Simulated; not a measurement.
# Ni4Be2O8, a composed functional: a self-consistent calculation at fixed positions

Program: an electronic-structure code (development build), plane waves with its own PAW datasets. The cell is a known structure type with other elements put in, at an estimated volume. It was generated, and needn't be a real material.

## Input

Lengths are in Å, energies in eV and positions fractional. Keys for the starting density, mixing and convergence are left out.

```yaml
crystal:
  lattice:
    - [0.0, 3.88137217, 3.88137217]
    - [3.88137217, 0.0, 3.88137217]
    - [3.88137217, 3.88137217, 0.0]
  atoms:
    - { symbol: Ni, position: [0.5, 0.5, 0.5] }
    - { symbol: Ni, position: [0.0, 0.5, 0.5] }
    - { symbol: Ni, position: [0.5, 0.5, 0.0] }
    - { symbol: Ni, position: [0.5, 0.0, 0.5] }
    - { symbol: Be, position: [0.125, 0.125, 0.125] }
    - { symbol: Be, position: [0.875, 0.875, 0.875] }
    - { symbol: O, position: [0.2434, 0.2434, 0.2434] }
    - { symbol: O, position: [0.2302, 0.7566, 0.7566] }
    - { symbol: O, position: [0.2434, 0.2434, 0.7698] }
    - { symbol: O, position: [0.7566, 0.2302, 0.7566] }
    - { symbol: O, position: [0.7698, 0.2434, 0.2434] }
    - { symbol: O, position: [0.7566, 0.7566, 0.7566] }
    - { symbol: O, position: [0.2434, 0.7698, 0.2434] }
    - { symbol: O, position: [0.7566, 0.7566, 0.2302] }
kpoints:
  mp_grid: { grid: [4, 4, 4], shift: [0.0, 0.0, 0.0] }
magnetization:
  spin_polarized: false
scf:
  occupations: { method: methfessel_paxton, width: 0.0304 }
  lower_state_search: "off"
hamiltonian:
  pseudopotentials: { kind: paw }
  xc: { exchange: { rpbe: 0.24, b88: 0.76 }, correlation: lyp }
basis:
  ecutwfc: 420
```

## Result

- Free energy: -28129.4211 eV per cell, -2009.2444 eV per atom (its zero depends on the PAW datasets)
- Energy extrapolated to zero smearing: -28129.4210 eV per cell
- Valence electrons: 124
- k-points at the start of the run: 8
- Spin: not polarised

Electrons near each atom are the smooth valence density's integral over a sphere (radii in Å: Ni 1.38, Be 1.31, O 0.95). The spheres may overlap, only waves up to 11 Å⁻¹ are summed, and the values aren't ionic charges.

| Atom | Electrons |
|---|---|
| Ni 1 | 18.23 |
| Ni 2 | 18.23 |
| Ni 3 | 18.23 |
| Ni 4 | 18.23 |
| Be 5 | 5.01 |
| Be 6 | 5.01 |
| O 7 | 5.72 |
| O 8 | 5.72 |
| O 9 | 5.72 |
| O 10 | 5.72 |
| O 11 | 5.72 |
| O 12 | 5.72 |
| O 13 | 5.72 |
| O 14 | 5.72 |

Long-wave Fourier components of the smooth valence density, as its integral over the cell times exp(-iG·r), in electrons:

| h k l | d, Å | Re | Im |
|---|---|---|---|
| 0 0 1 | 4.482 | -26.8 | 0.00 |
| 0 1 0 | 4.482 | -26.8 | 0.00 |
| 1 0 0 | 4.482 | -26.8 | 0.00 |
| 1 1 1 | 4.482 | 26.8 | 0.00 |
| 0 1 -1 | 2.744 | 1.08 | 0.00 |
| 1 0 -1 | 2.744 | 1.08 | 0.00 |
| 1 1 2 | 2.744 | -1.08 | 0.00 |
| 1 2 1 | 2.744 | -1.08 | 0.00 |
| 1 -1 0 | 2.744 | 1.08 | 0.00 |
| 2 1 1 | 2.744 | -1.08 | 0.00 |
| 0 1 2 | 2.341 | -24.5 | 0.00 |
| 0 2 1 | 2.341 | -24.5 | 0.00 |
| 1 0 2 | 2.341 | -24.5 | 0.00 |
| 1 1 -1 | 2.341 | 24.5 | 0.00 |

This state isn't known to be the ground state.
